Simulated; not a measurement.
# Yb2Ir4, r2SCAN: a self-consistent calculation at fixed positions

Program: an electronic-structure code (development build), plane waves with its own PAW datasets. The cell is a known structure type with other elements put in, at an estimated volume. It was generated, and needn't be a real material.

## Input

Lengths are in Å, energies in eV and positions fractional. Keys for the starting density, mixing and convergence are left out.

```yaml
crystal:
  lattice:
    - [0.0, 3.699935, 3.699935]
    - [3.699935, 0.0, 3.699935]
    - [3.699935, 3.699935, 0.0]
  atoms:
    - { symbol: Yb, position: [0.0, 0.0, 0.0] }
    - { symbol: Yb, position: [0.25, 0.25, 0.25] }
    - { symbol: Ir, position: [0.625, 0.625, 0.625] }
    - { symbol: Ir, position: [0.125, 0.625, 0.625] }
    - { symbol: Ir, position: [0.625, 0.625, 0.125] }
    - { symbol: Ir, position: [0.625, 0.125, 0.625] }
kpoints:
  mp_grid: { grid: [4, 4, 4], shift: [0.0, 0.0, 0.0] }
magnetization:
  spin_polarized: false
scf:
  occupations: { method: cold, width: 0.0515 }
  lower_state_search: standard
hamiltonian:
  pseudopotentials: { kind: paw }
  xc: r2scan
basis:
  ecutwfc: 500
```

## Result

- Free energy: -75410.7667 eV per cell, -12568.4611 eV per atom (its zero depends on the PAW datasets)
- Energy extrapolated to zero smearing: -75410.7672 eV per cell
- Valence electrons: 116
- k-points at the start of the run: 8
- Spin: not polarised

Electrons near each atom are the smooth valence density's integral over a sphere (radii in Å: Yb 1.40, Ir 1.40). The spheres may overlap, only waves up to 11 Å⁻¹ are summed, and the values aren't ionic charges.

| Atom | Electrons |
|---|---|
| Yb 1 | 22.19 |
| Yb 2 | 22.19 |
| Ir 3 | 16.30 |
| Ir 4 | 16.30 |
| Ir 5 | 16.30 |
| Ir 6 | 16.30 |

Long-wave Fourier components of the smooth valence density, as its integral over the cell times exp(-iG·r), in electrons:

| h k l | d, Å | Re | Im |
|---|---|---|---|
| 0 1 0 | 4.272 | 1.18 | -1.18 |
| 1 0 0 | 4.272 | 1.18 | -1.18 |
| 0 0 1 | 4.272 | 1.18 | -1.18 |
| 1 1 1 | 4.272 | 1.18 | 1.18 |
| 0 1 -1 | 2.616 | 29.9 | 0.00 |
| 1 0 -1 | 2.616 | 29.9 | 0.00 |
| 1 -1 0 | 2.616 | 29.9 | 0.00 |
| 1 2 1 | 2.616 | 29.9 | 0.00 |
| 2 1 1 | 2.616 | 29.9 | 0.00 |
| 1 1 2 | 2.616 | 29.9 | 0.00 |
| 0 2 1 | 2.231 | 23.0 | 23.0 |
| 2 0 1 | 2.231 | 23.0 | 23.0 |
| 0 1 2 | 2.231 | 23.0 | 23.0 |
| 1 0 2 | 2.231 | 23.0 | 23.0 |

This state isn't known to be the ground state.
